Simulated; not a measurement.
# Ta10As8, a composed functional: a self-consistent calculation at fixed positions

Program: an electronic-structure code (development build), plane waves with its own PAW datasets. The cell is strained, with displaced atoms. It was generated, and needn't be a real material.

## Input

Lengths are in Å, energies in eV and positions fractional. Keys for the starting density, mixing and convergence are left out.

```yaml
crystal:
  lattice:
    - [-0.245655, -0.141192, 6.865158]
    - [4.7695, -4.869202, 1.641684]
    - [4.967698, 4.996805, 1.440009]
  atoms:
    - { symbol: Ta, position: [0.039023, 0.000741, 0.999644] }
    - { symbol: Ta, position: [0.512914, 0.984153, 0.97737] }
    - { symbol: As, position: [0.479336, 0.764527, 0.339354] }
    - { symbol: As, position: [0.979195, 0.760095, 0.352325] }
    - { symbol: As, position: [0.119212, 0.688135, 0.772429] }
    - { symbol: As, position: [0.65416, 0.676699, 0.772563] }
    - { symbol: As, position: [0.031995, 0.24528, 0.684685] }
    - { symbol: As, position: [0.539912, 0.204539, 0.672082] }
    - { symbol: As, position: [0.363874, 0.32924, 0.222304] }
    - { symbol: As, position: [0.850694, 0.313369, 0.236343] }
    - { symbol: Ta, position: [0.363752, 0.915881, 0.65216] }
    - { symbol: Ta, position: [0.871708, 0.917199, 0.673877] }
    - { symbol: Ta, position: [0.204166, 0.346599, 0.930553] }
    - { symbol: Ta, position: [0.694447, 0.309083, 0.939054] }
    - { symbol: Ta, position: [0.168254, 0.049213, 0.334125] }
    - { symbol: Ta, position: [0.668337, 0.049596, 0.326903] }
    - { symbol: Ta, position: [0.323525, 0.679274, 0.060549] }
    - { symbol: Ta, position: [0.819111, 0.693285, 0.060358] }
kpoints:
  mp_grid: { grid: [3, 3, 3], shift: [0.5, 0.0, 0.0] }
magnetization:
  spin_polarized: false
scf:
  occupations: { method: fermi_dirac }
  lower_state_search: "off"
hamiltonian:
  pseudopotentials: { kind: paw }
  xc:
    exchange: { pbe: { weight: 1.0, kappa: 1.101, mu: 0.2139 } }
    correlation: pbesol
basis:
  ecutwfc: 420
```

## Result

- Free energy: -138355.7849 eV per cell, -7686.4325 eV per atom (its zero depends on the PAW datasets)
- Energy extrapolated to zero smearing: -138355.6724 eV per cell
- Valence electrons: 250
- k-points at the start of the run: 14
- Spin: not polarised

Electrons near each atom are the smooth valence density's integral over a sphere (radii in Å: Ta 1.40, As 1.40). The spheres may overlap, only waves up to 11 Å⁻¹ are summed, and the values aren't ionic charges.

| Atom | Electrons |
|---|---|
| Ta 1 | 11.49 |
| Ta 2 | 11.56 |
| As 3 | 14.51 |
| As 4 | 14.38 |
| As 5 | 14.77 |
| As 6 | 14.58 |
| As 7 | 14.33 |
| As 8 | 14.47 |
| As 9 | 14.38 |
| As 10 | 14.38 |
| Ta 11 | 11.46 |
| Ta 12 | 11.63 |
| Ta 13 | 11.37 |
| Ta 14 | 11.32 |
| Ta 15 | 11.34 |
| Ta 16 | 11.37 |
| Ta 17 | 11.40 |
| Ta 18 | 11.36 |

Long-wave Fourier components of the smooth valence density, as its integral over the cell times exp(-iG·r), in electrons:

| h k l | d, Å | Re | Im |
|---|---|---|---|
| 0 0 1 | 7.098 | 21.5 | 3.85 |
| 0 1 0 | 6.833 | 27.3 | 7.22 |
| 1 0 0 | 6.613 | 0.72 | 1.08 |
| 1 1 0 | 5.385 | -1.79 | 2.78 |
| 1 0 1 | 5.270 | -2.33 | 2.28 |
| 0 1 -1 | 4.927 | -17.0 | -4.56 |
| 0 1 1 | 4.918 | -22.1 | -2.40 |
| 1 1 1 | 4.579 | -0.38 | -5.31 |
| 1 0 -1 | 4.498 | 0.05 | -4.58 |
| 1 -1 0 | 4.300 | -3.05 | -0.98 |
| 1 1 -1 | 4.050 | 2.54 | 7.77 |
| 1 -1 1 | 3.859 | 4.96 | -0.17 |
| 0 0 2 | 3.549 | -42.2 | 6.18 |
| 1 -1 -1 | 3.520 | 1.09 | 3.83 |

This state isn't known to be the ground state.
